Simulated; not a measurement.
# B4O12V4, PBE: a self-consistent calculation at fixed positions

Program: an electronic-structure code (development build), plane waves with its own PAW datasets. The cell matches entry 2310095 of the Crystallography Open Database, at 1.028 times its volume per atom.

## Input

Lengths are in Å, energies in eV and positions fractional. Keys for the starting density, mixing and convergence are left out.

```yaml
crystal:
  lattice:
    - [0.0, 2.66434497, 9.63389246]
    - [-2.30739286, -1.33217249, 9.63389246]
    - [2.30739286, -1.33217249, 9.63389246]
  atoms:
    - { symbol: B, position: [0.125, 0.125, 0.125] }
    - { symbol: B, position: [0.625, 0.625, 0.625] }
    - { symbol: B, position: [0.375, 0.375, 0.375] }
    - { symbol: B, position: [0.875, 0.875, 0.875] }
    - { symbol: O, position: [0.325, 0.925, 0.625] }
    - { symbol: O, position: [0.825, 0.425, 0.125] }
    - { symbol: O, position: [0.125, 0.825, 0.425] }
    - { symbol: O, position: [0.625, 0.325, 0.925] }
    - { symbol: O, position: [0.425, 0.125, 0.825] }
    - { symbol: O, position: [0.925, 0.625, 0.325] }
    - { symbol: O, position: [0.175, 0.575, 0.875] }
    - { symbol: O, position: [0.675, 0.075, 0.375] }
    - { symbol: O, position: [0.375, 0.675, 0.075] }
    - { symbol: O, position: [0.875, 0.175, 0.575] }
    - { symbol: O, position: [0.075, 0.375, 0.675] }
    - { symbol: O, position: [0.575, 0.875, 0.175] }
    - { symbol: V, position: [0.0, 0.0, 0.0] }
    - { symbol: V, position: [0.5, 0.5, 0.5] }
    - { symbol: V, position: [0.25, 0.25, 0.25] }
    - { symbol: V, position: [0.75, 0.75, 0.75] }
kpoints:
  mp_grid: { grid: [5, 5, 5], shift: [0.0, 0.0, 0.0] }
magnetization:
  spin_polarized: true
scf:
  occupations: { method: gaussian, width: 0.0262 }
hamiltonian:
  pseudopotentials: { kind: paw }
  xc: pbe
basis:
  ecutwfc: 420
```

## Result

- Free energy: -19098.8368 eV per cell, -954.9418 eV per atom (its zero depends on the PAW datasets)
- Energy extrapolated to zero smearing: -19098.8354 eV per cell
- Valence electrons: 136
- k-points at the start of the run: 19
- Spin: collinear
- Total spin moment of the cell: about 8.0 μB

Electrons near each atom are the smooth valence density's integral over a sphere (radii in Å: B 1.15, O 0.95, V 1.40). The spheres may overlap, only waves up to 11 Å⁻¹ are summed, and the values aren't ionic charges. The spin moments are the program's own, from other spheres that don't overlap.

| Atom | Electrons | Spin moment, μB |
|---|---|---|
| B 1 | 5.22 | 0.01 |
| B 2 | 5.22 | 0.01 |
| B 3 | 5.22 | 0.01 |
| B 4 | 5.22 | 0.01 |
| O 5 | 5.91 | -0.02 |
| O 6 | 5.91 | -0.02 |
| O 7 | 5.91 | -0.02 |
| O 8 | 5.91 | -0.02 |
| O 9 | 5.91 | -0.02 |
| O 10 | 5.91 | -0.02 |
| O 11 | 5.91 | -0.02 |
| O 12 | 5.91 | -0.02 |
| O 13 | 5.91 | -0.02 |
| O 14 | 5.91 | -0.02 |
| O 15 | 5.91 | -0.02 |
| O 16 | 5.91 | -0.02 |
| V 17 | 12.70 | 1.57 |
| V 18 | 12.70 | 1.57 |
| V 19 | 12.70 | 1.57 |
| V 20 | 12.70 | 1.57 |

Long-wave Fourier components of the smooth valence density, as its integral over the cell times exp(-iG·r), in electrons:

| h k l | d, Å | Re | Im |
|---|---|---|---|
| 1 1 2 | 3.497 | 23.1 | 0.00 |
| 1 2 1 | 3.497 | 23.1 | 0.00 |
| 2 1 1 | 3.497 | 23.1 | 0.00 |
| 3 2 3 | 2.680 | 40.7 | 0.00 |
| 3 3 2 | 2.680 | 40.7 | 0.00 |
| 2 3 3 | 2.680 | 40.7 | 0.00 |
| 4 4 4 | 2.409 | -20.9 | 0.00 |
| 0 1 -1 | 2.307 | 8.60 | 0.00 |
| 1 0 -1 | 2.307 | 8.60 | 0.00 |
| 1 -1 0 | 2.307 | 8.60 | 0.00 |
| 2 1 3 | 2.081 | -32.1 | 0.00 |
| 2 3 1 | 2.081 | 32.1 | 0.00 |
| 1 2 3 | 2.081 | 32.1 | 0.00 |
| 1 3 2 | 2.081 | -32.1 | 0.00 |

This state isn't known to be the ground state.
